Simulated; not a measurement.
# Sn2Y2Au2, r2SCAN: a self-consistent calculation at fixed positions

Program: an electronic-structure code (development build), plane waves with its own PAW datasets. The cell is strained, with displaced atoms. It was generated, and needn't be a real material.

## Input

Lengths are in Å, energies in eV and positions fractional. Keys for the starting density, mixing and convergence are left out.

```yaml
crystal:
  lattice:
    - [2.301879, 3.997407, 0.002013]
    - [-2.30193, 3.997437, -0.002994]
    - [0.007964, -0.000901, 7.352977]
  atoms:
    - { symbol: Sn, position: [0.697682, 0.619788, 0.485738] }
    - { symbol: Sn, position: [0.304744, 0.319686, 0.932143] }
    - { symbol: "Y", position: [0.973651, 0.062972, 0.266327] }
    - { symbol: "Y", position: [0.964842, 0.976687, 0.751963] }
    - { symbol: Au, position: [0.615299, 0.725773, 0.115056] }
    - { symbol: Au, position: [0.370946, 0.284561, 0.521247] }
kpoints:
  mp_grid: { grid: [5, 5, 3], shift: [0.0, 0.0, 0.5] }
magnetization:
  spin_polarized: false
scf:
  occupations: { method: methfessel_paxton, width: 0.2516 }
  lower_state_search: "off"
hamiltonian:
  pseudopotentials: { kind: paw }
  xc: r2scan
basis:
  ecutwfc: 500
```

## Result

- Free energy: -46127.6701 eV per cell, -7687.9450 eV per atom (its zero depends on the PAW datasets)
- Energy extrapolated to zero smearing: -46127.6714 eV per cell
- Valence electrons: 88
- k-points at the start of the run: 38
- Spin: not polarised

Electrons near each atom are the smooth valence density's integral over a sphere (radii in Å: Sn 1.40, Y 1.40, Au 1.40). The spheres may overlap, only waves up to 11 Å⁻¹ are summed, and the values aren't ionic charges.

| Atom | Electrons |
|---|---|
| Sn 1 | 12.59 |
| Sn 2 | 12.44 |
| Y 3 | 8.96 |
| Y 4 | 8.92 |
| Au 5 | 18.01 |
| Au 6 | 18.10 |

Long-wave Fourier components of the smooth valence density, as the integral over the cell of the density times exp(-iG·r), in electrons:

| h k l | d, Å | Re | Im |
|---|---|---|---|
| 0 0 1 | 7.353 | -6.06 | -5.10 |
| 1 1 0 | 3.997 | -14.0 | -1.32 |
| 0 1 0 | 3.990 | -3.77 | -3.77 |
| 1 0 0 | 3.990 | -13.8 | 1.80 |
| 0 0 2 | 3.676 | 17.8 | -6.75 |
| 1 1 -1 | 3.512 | 15.2 | -5.91 |
| 1 1 1 | 3.512 | -16.7 | -3.57 |
| 0 1 -1 | 3.510 | -7.26 | 8.65 |
| 1 0 1 | 3.509 | 12.4 | 3.62 |
| 1 0 -1 | 3.504 | -9.96 | -4.98 |
| 0 1 1 | 3.504 | 15.1 | 9.39 |
| 1 1 -2 | 2.706 | -12.5 | -0.22 |
| 0 1 -2 | 2.706 | -30.7 | -6.81 |
| 1 0 2 | 2.706 | -12.1 | 2.57 |

This state isn't known to be the ground state.
